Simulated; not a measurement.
# RhCe2In8, PBE: a self-consistent calculation at fixed positions

Program: an electronic-structure code (development build), plane waves with its own PAW datasets. The cell matches entry 4000239 of the Crystallography Open Database, at 1.012 times its volume per atom.

## Input

Lengths are in Å, energies in eV and positions fractional. Keys for the starting density, mixing and convergence are left out.

```yaml
crystal:
  lattice:
    - [4.686173, 0.0, 0.0]
    - [0.0, 4.686173, 0.0]
    - [0.0, 0.0, 12.297312]
  atoms:
    - { symbol: Rh, position: [0.0, 0.0, 0.0] }
    - { symbol: Ce, position: [0.0, 0.0, 0.30704] }
    - { symbol: Ce, position: [0.0, 0.0, 0.69296] }
    - { symbol: In, position: [0.5, 0.0, 0.5] }
    - { symbol: In, position: [0.0, 0.5, 0.5] }
    - { symbol: In, position: [0.5, 0.0, 0.11944] }
    - { symbol: In, position: [0.0, 0.5, 0.11944] }
    - { symbol: In, position: [0.5, 0.0, 0.88056] }
    - { symbol: In, position: [0.0, 0.5, 0.88056] }
    - { symbol: In, position: [0.5, 0.5, 0.30563] }
    - { symbol: In, position: [0.5, 0.5, 0.69437] }
kpoints:
  mp_grid: { grid: [4, 4, 2], shift: [0.5, 0.5, 0.0] }
magnetization:
  spin_polarized: false
scf:
  occupations: { method: fermi_dirac }
  lower_state_search: "off"
hamiltonian:
  pseudopotentials: { kind: paw }
  xc: pbe
basis:
  ecutwfc: 420
```

## Result

- Free energy: -64341.7461 eV per cell, -5849.2496 eV per atom (its zero depends on the PAW datasets)
- Energy extrapolated to zero smearing: -64341.4945 eV per cell
- Valence electrons: 145
- k-points at the start of the run: 6
- Spin: not polarised

Electrons near each atom are the smooth valence density's integral over a sphere (radii in Å: Rh 1.40, Ce 1.40, In 1.40). The spheres may overlap, only waves up to 11 Å⁻¹ are summed, and the values aren't ionic charges.

| Atom | Electrons |
|---|---|
| Rh 1 | 16.30 |
| Ce 2 | 9.37 |
| Ce 3 | 9.37 |
| In 4 | 11.46 |
| In 5 | 11.46 |
| In 6 | 11.52 |
| In 7 | 11.52 |
| In 8 | 11.52 |
| In 9 | 11.52 |
| In 10 | 11.47 |
| In 11 | 11.47 |

Long-wave Fourier components of the smooth valence density, as its integral over the cell times exp(-iG·r), in electrons:

| h k l | d, Å | Re | Im |
|---|---|---|---|
| 0 0 1 | 12.297 | 11.6 | 0.00 |
| 0 0 2 | 6.149 | 9.45 | 0.00 |
| 0 1 0 | 4.686 | 9.48 | 0.00 |
| 1 0 0 | 4.686 | 9.48 | 0.00 |
| 0 1 1 | 4.379 | 15.2 | 0.00 |
| 0 1 -1 | 4.379 | 15.2 | 0.00 |
| 1 0 1 | 4.379 | 15.2 | 0.00 |
| 1 0 -1 | 4.379 | 15.2 | 0.00 |
| 0 0 3 | 4.099 | -0.86 | 0.00 |
| 0 1 2 | 3.727 | 16.9 | 0.00 |
| 0 1 -2 | 3.727 | 16.9 | 0.00 |
| 1 0 2 | 3.727 | 16.9 | 0.00 |
| 1 0 -2 | 3.727 | 16.9 | 0.00 |
| 1 1 0 | 3.314 | -10.7 | 0.00 |

This state isn't known to be the ground state.
